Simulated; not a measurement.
# F4Sn, PBEsol: a self-consistent calculation at fixed positions

Program: an electronic-structure code (development build), plane waves with its own PAW datasets. The cell is a known structure type with other elements put in, at an estimated volume, with no exact symmetry. It was generated, and needn't be a real material.

## Input

Lengths are in Å, energies in eV and positions fractional. Keys for the starting density, mixing and convergence are left out.

```yaml
crystal:
  lattice:
    - [-2.9231789, 2.85327707, 2.93909259]
    - [2.84771411, -2.84949121, 2.85984293]
    - [2.95533101, 2.88164431, -2.93530673]
  atoms:
    - { symbol: F, position: [0.339789, 0.331685, 0.353276] }
    - { symbol: F, position: [0.645135, 0.007701, 0.984644] }
    - { symbol: F, position: [0.97745, 0.992864, 0.630885] }
    - { symbol: F, position: [0.009968, 0.644907, 0.996098] }
    - { symbol: Sn, position: [0.995353, 0.996549, 0.985206] }
kpoints:
  mp_grid: { grid: [5, 5, 5], shift: [0.5, 0.5, 0.0] }
magnetization:
  spin_polarized: false
scf:
  occupations: { method: methfessel_paxton, width: 0.0501 }
  lower_state_search: "off"
hamiltonian:
  pseudopotentials: { kind: paw }
  xc: pbesol
basis:
  ecutwfc: 420
```

## Result

- Free energy: -9150.1992 eV per cell, -1830.0398 eV per atom (its zero depends on the PAW datasets)
- Energy extrapolated to zero smearing: -9150.1992 eV per cell
- Valence electrons: 42
- k-points at the start of the run: 63
- Spin: not polarised

Electrons near each atom are the smooth valence density's integral over a sphere (radii in Å: F 0.96, Sn 1.40). The spheres may overlap, only waves up to 11 Å⁻¹ are summed, and the values aren't ionic charges.

| Atom | Electrons |
|---|---|
| F 1 | 6.81 |
| F 2 | 6.78 |
| F 3 | 6.80 |
| F 4 | 6.78 |
| Sn 5 | 14.23 |

Long-wave Fourier components of the smooth valence density, as its integral over the cell times exp(-iG·r), in electrons:

| h k l | d, Å | Re | Im |
|---|---|---|---|
| 1 0 -1 | 4.155 | 15.4 | -0.48 |
| 0 0 1 | 4.101 | 14.1 | 1.25 |
| 1 0 0 | 4.080 | 14.9 | 0.44 |
| 0 1 -1 | 4.074 | 14.3 | -0.48 |
| 1 -1 0 | 4.056 | 13.9 | 0.42 |
| 0 1 0 | 4.048 | 15.2 | -0.31 |
| 1 -1 -1 | 2.901 | -5.16 | -0.04 |
| 1 1 -1 | 2.899 | -2.74 | -0.57 |
| 1 -1 1 | 2.867 | -6.95 | -0.15 |
| 1 0 -2 | 2.393 | 4.94 | 10.9 |
| 1 1 -2 | 2.387 | 5.58 | 13.1 |
| 2 0 -1 | 2.380 | 5.36 | -13.8 |
| 2 -1 -1 | 2.376 | 4.17 | -12.1 |
| 0 1 -2 | 2.368 | 4.46 | 9.74 |

This state isn't known to be the ground state.
